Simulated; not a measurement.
# AlNi, LDA: a self-consistent calculation at fixed positions

Program: an electronic-structure code (development build), plane waves with its own PAW datasets. The cell is a known structure type with other elements put in, at an estimated volume. It was generated, and needn't be a real material.

## Input

Lengths are in Å, energies in eV and positions fractional. Keys for the starting density, mixing and convergence are left out.

```yaml
crystal:
  lattice:
    - [0.0, 2.478157, 2.478157]
    - [2.478157, 0.0, 2.478157]
    - [2.478157, 2.478157, 0.0]
  atoms:
    - { symbol: Al, position: [0.0, 0.0, 0.0] }
    - { symbol: Ni, position: [0.25, 0.25, 0.25] }
kpoints:
  mp_grid: { grid: [6, 6, 6], shift: [0.0, 0.0, 0.0] }
magnetization:
  spin_polarized: false
scf:
  occupations: { method: fermi_dirac }
  lower_state_search: "off"
hamiltonian:
  pseudopotentials: { kind: paw }
  xc: lda
basis:
  ecutwfc: 420
```

## Result

- Free energy: -6284.9220 eV per cell, -3142.4610 eV per atom (its zero depends on the PAW datasets)
- Energy extrapolated to zero smearing: -6284.9037 eV per cell
- Valence electrons: 21
- k-points at the start of the run: 16
- Spin: not polarised

Electrons near each atom are the smooth valence density's integral over a sphere (radii in Å: Al 1.40, Ni 1.38). The spheres may overlap, only waves up to 11 Å⁻¹ are summed, and the values aren't ionic charges.

| Atom | Electrons |
|---|---|
| Al 1 | 2.91 |
| Ni 2 | 18.09 |

Long-wave Fourier components of the smooth valence density, as its integral over the cell times exp(-iG·r), in electrons:

| h k l | d, Å | Re | Im |
|---|---|---|---|
| 0 0 1 | 2.861 | 0.40 | -13.3 |
| 0 1 0 | 2.861 | 0.40 | -13.3 |
| 1 0 0 | 2.861 | 0.40 | -13.3 |
| 1 1 1 | 2.861 | 0.40 | 13.3 |
| 0 1 1 | 2.478 | -12.1 | 0.00 |
| 1 0 1 | 2.478 | -12.1 | 0.00 |
| 1 1 0 | 2.478 | -12.1 | 0.00 |
| 0 1 -1 | 1.752 | 9.17 | 0.00 |
| 1 0 -1 | 1.752 | 9.17 | 0.00 |
| 1 1 2 | 1.752 | 9.17 | 0.00 |
| 1 2 1 | 1.752 | 9.17 | 0.00 |
| 1 -1 0 | 1.752 | 9.17 | 0.00 |
| 2 1 1 | 1.752 | 9.17 | 0.00 |
| 0 1 2 | 1.494 | -0.17 | 7.76 |

This state isn't known to be the ground state.
